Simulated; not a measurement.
# TiHg2Li, PBE: a self-consistent calculation at fixed positions

Program: an electronic-structure code (development build), plane waves with its own PAW datasets. The cell is a known structure type with other elements put in, then strained and with its atoms displaced. It was generated, and needn't be a real material.

## Input

Lengths are in Å, energies in eV and positions fractional. Keys for the starting density, mixing and convergence are left out.

```yaml
crystal:
  lattice:
    - [1.863577, 3.161507, 0.096048]
    - [-1.907087, 3.186627, 0.064164]
    - [0.057039, 0.165473, 6.266843]
  atoms:
    - { symbol: Ti, position: [0.947784, 0.946337, 0.972293] }
    - { symbol: Hg, position: [0.305954, 0.38004, 0.23732] }
    - { symbol: Hg, position: [0.635234, 0.7308, 0.751765] }
    - { symbol: Li, position: [0.023261, 0.020213, 0.458985] }
kpoints:
  mp_grid: { grid: [6, 6, 3], shift: [0.0, 0.5, 0.0] }
magnetization:
  spin_polarized: false
scf:
  occupations: { method: fermi_dirac }
  lower_state_search: "off"
hamiltonian:
  pseudopotentials: { kind: paw }
  xc: pbe
basis:
  ecutwfc: 420
```

## Result

- Free energy: -30329.1456 eV per cell, -7582.2864 eV per atom (its zero depends on the PAW datasets)
- Energy extrapolated to zero smearing: -30329.0905 eV per cell
- Valence electrons: 55
- k-points at the start of the run: 54
- Spin: not polarised

Electrons near each atom are the smooth valence density's integral over a sphere (radii in Å: Ti 1.40, Hg 1.40, Li 1.40). The spheres may overlap, only waves up to 11 Å⁻¹ are summed, and the values aren't ionic charges.

| Atom | Electrons |
|---|---|
| Ti 1 | 11.26 |
| Hg 2 | 18.78 |
| Hg 3 | 18.89 |
| Li 4 | 3.02 |

Long-wave Fourier components of the smooth valence density, as its integral over the cell times exp(-iG·r), in electrons:

| h k l | d, Å | Re | Im |
|---|---|---|---|
| 0 0 1 | 6.260 | 9.43 | 1.21 |
| 0 1 0 | 3.261 | -2.06 | 6.48 |
| 1 0 0 | 3.220 | -4.05 | -0.30 |
| 1 1 0 | 3.171 | -6.02 | 6.52 |
| 0 0 2 | 3.130 | -17.0 | 1.77 |
| 1 0 1 | 2.914 | -16.5 | -1.43 |
| 0 1 1 | 2.905 | -16.6 | 10.1 |
| 1 1 1 | 2.889 | 22.4 | 2.67 |
| 0 1 -1 | 2.879 | 24.6 | -6.00 |
| 1 0 -1 | 2.816 | 24.6 | 4.70 |
| 1 1 -1 | 2.771 | -15.2 | 8.07 |
| 1 0 2 | 2.293 | 13.6 | 6.14 |
| 1 1 2 | 2.288 | 16.0 | 4.08 |
| 0 1 2 | 2.271 | 12.3 | 2.27 |

This state isn't known to be the ground state.
